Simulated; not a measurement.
# Ni2Cr4O8, PBE: a self-consistent calculation at fixed positions

Program: an electronic-structure code (development build), plane waves with its own PAW datasets. The cell matches entry 9012445 of the Crystallography Open Database, at 0.997 times its volume per atom.

## Input

Lengths are in Å, energies in eV and positions fractional. Keys for the starting density, mixing and convergence are left out.

```yaml
crystal:
  lattice:
    - [0.0, 4.145331, 4.145331]
    - [4.145331, 0.0, 4.145331]
    - [4.145331, 4.145331, 0.0]
  atoms:
    - { symbol: Ni, position: [0.0, 0.0, 0.0] }
    - { symbol: Ni, position: [0.25, 0.25, 0.25] }
    - { symbol: Cr, position: [0.625, 0.625, 0.625] }
    - { symbol: Cr, position: [0.125, 0.625, 0.625] }
    - { symbol: Cr, position: [0.625, 0.625, 0.125] }
    - { symbol: Cr, position: [0.625, 0.125, 0.625] }
    - { symbol: O, position: [0.385, 0.385, 0.385] }
    - { symbol: O, position: [0.405, 0.865, 0.865] }
    - { symbol: O, position: [0.385, 0.385, 0.845] }
    - { symbol: O, position: [0.865, 0.405, 0.865] }
    - { symbol: O, position: [0.845, 0.385, 0.385] }
    - { symbol: O, position: [0.865, 0.865, 0.865] }
    - { symbol: O, position: [0.385, 0.845, 0.385] }
    - { symbol: O, position: [0.865, 0.865, 0.405] }
kpoints:
  mp_grid: { grid: [4, 4, 4], shift: [0.0, 0.0, 0.0] }
magnetization:
  spin_polarized: false
scf:
  occupations: { method: fermi_dirac }
  lower_state_search: "off"
hamiltonian:
  pseudopotentials: { kind: paw }
  xc: pbe
basis:
  ecutwfc: 420
```

## Result

- Free energy: -29728.8607 eV per cell, -2123.4900 eV per atom (its zero depends on the PAW datasets)
- Energy extrapolated to zero smearing: -29728.5684 eV per cell
- Valence electrons: 140
- k-points at the start of the run: 8
- Spin: not polarised

Electrons near each atom are the smooth valence density's integral over a sphere (radii in Å: Ni 1.38, Cr 1.40, O 0.95). The spheres may overlap, only waves up to 11 Å⁻¹ are summed, and the values aren't ionic charges.

| Atom | Electrons |
|---|---|
| Ni 1 | 17.94 |
| Ni 2 | 17.94 |
| Cr 3 | 14.13 |
| Cr 4 | 14.13 |
| Cr 5 | 14.13 |
| Cr 6 | 14.13 |
| O 7 | 5.71 |
| O 8 | 5.71 |
| O 9 | 5.71 |
| O 10 | 5.71 |
| O 11 | 5.71 |
| O 12 | 5.71 |
| O 13 | 5.71 |
| O 14 | 5.71 |

Long-wave Fourier components of the smooth valence density, as its integral over the cell times exp(-iG·r), in electrons:

| h k l | d, Å | Re | Im |
|---|---|---|---|
| 0 0 1 | 4.787 | -3.39 | 3.39 |
| 0 1 0 | 4.787 | -3.39 | 3.39 |
| 1 0 0 | 4.787 | -3.39 | 3.39 |
| 1 1 1 | 4.787 | -3.39 | -3.39 |
| 0 1 -1 | 2.931 | 27.3 | 0.00 |
| 1 0 -1 | 2.931 | 27.3 | 0.00 |
| 1 1 2 | 2.931 | 27.3 | 0.00 |
| 1 -1 0 | 2.931 | 27.3 | 0.00 |
| 1 2 1 | 2.931 | 27.3 | 0.00 |
| 2 1 1 | 2.931 | 27.3 | 0.00 |
| 0 1 2 | 2.500 | 23.1 | 23.1 |
| 0 2 1 | 2.500 | 23.1 | 23.1 |
| 1 0 2 | 2.500 | 23.1 | 23.1 |
| 1 1 -1 | 2.500 | 23.1 | -23.1 |

This state isn't known to be the ground state.
